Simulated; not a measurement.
# Si2LuPt2, r2SCAN: a self-consistent calculation at fixed positions

Program: an electronic-structure code (development build), plane waves with its own PAW datasets. The cell is a slab in vacuum. It was generated, and needn't be a real material.

## Input

Lengths are in Å, energies in eV and positions fractional. Keys for the starting density, mixing and convergence are left out.

```yaml
crystal:
  lattice:
    - [3.983737, 0.0, 0.0]
    - [2.005617, -5.238631, 0.0]
    - [0.0, 0.0, 19.58723532]
  atoms:
    - { symbol: Si, position: [0.347611, 0.283645, 0.43395609] }
    - { symbol: Si, position: [0.800085, 0.425345, 0.56604391] }
    - { symbol: Lu, position: [0.024024, 0.940045, 0.48674292] }
    - { symbol: Pt, position: [0.742105, 0.418472, 0.45017617] }
    - { symbol: Pt, position: [0.359942, 0.27072, 0.53534603] }
kpoints:
  mp_grid: { grid: [5, 4, 1], shift: [0.5, 0.0, 0.0] }
magnetization:
  spin_polarized: false
scf:
  occupations: { method: fermi_dirac }
  lower_state_search: "off"
hamiltonian:
  pseudopotentials: { kind: paw }
  xc: r2scan
efield:
  axis: 3
  dipole_correction: true
  amplitude: 0.235
basis:
  ecutwfc: 500
```

## Result

- Free energy: -41092.6400 eV per cell, -8218.5280 eV per atom (its zero depends on the PAW datasets)
- Energy extrapolated to zero smearing: -41092.5829 eV per cell
- Valence electrons: 69
- k-points at the start of the run: 11
- Spin: not polarised

Electrons near each atom are the smooth valence density's integral over a sphere (radii in Å: Si 1.40, Lu 1.40, Pt 1.40). The spheres may overlap, only waves up to 11 Å⁻¹ are summed, and the values aren't ionic charges.

| Atom | Electrons |
|---|---|
| Si 1 | 5.40 |
| Si 2 | 4.01 |
| Lu 3 | 22.90 |
| Pt 4 | 17.75 |
| Pt 5 | 17.83 |

Long-wave Fourier components of the smooth valence density, as its integral over the cell times exp(-iG·r), in electrons:

| h k l | d, Å | Re | Im |
|---|---|---|---|
| 0 0 1 | 19.587 | -65.9 | -3.65 |
| 0 0 2 | 9.794 | 57.5 | 6.67 |
| 0 0 3 | 6.529 | -45.8 | -8.64 |
| 0 1 0 | 5.239 | 1.99 | -18.4 |
| 0 1 1 | 5.061 | -1.84 | 18.4 |
| 0 1 -1 | 5.061 | -4.01 | 15.8 |
| 0 0 4 | 4.897 | 33.4 | 9.48 |
| 0 1 2 | 4.619 | 3.16 | -15.7 |
| 0 1 -2 | 4.619 | 7.76 | -11.2 |
| 0 1 3 | 4.086 | -5.16 | 11.1 |
| 0 1 -3 | 4.086 | -12.5 | 5.82 |
| 0 0 5 | 3.917 | -22.2 | -9.33 |
| 1 1 0 | 3.727 | 15.7 | 2.31 |
| 1 0 0 | 3.720 | 9.44 | 0.33 |

This state isn't known to be the ground state.
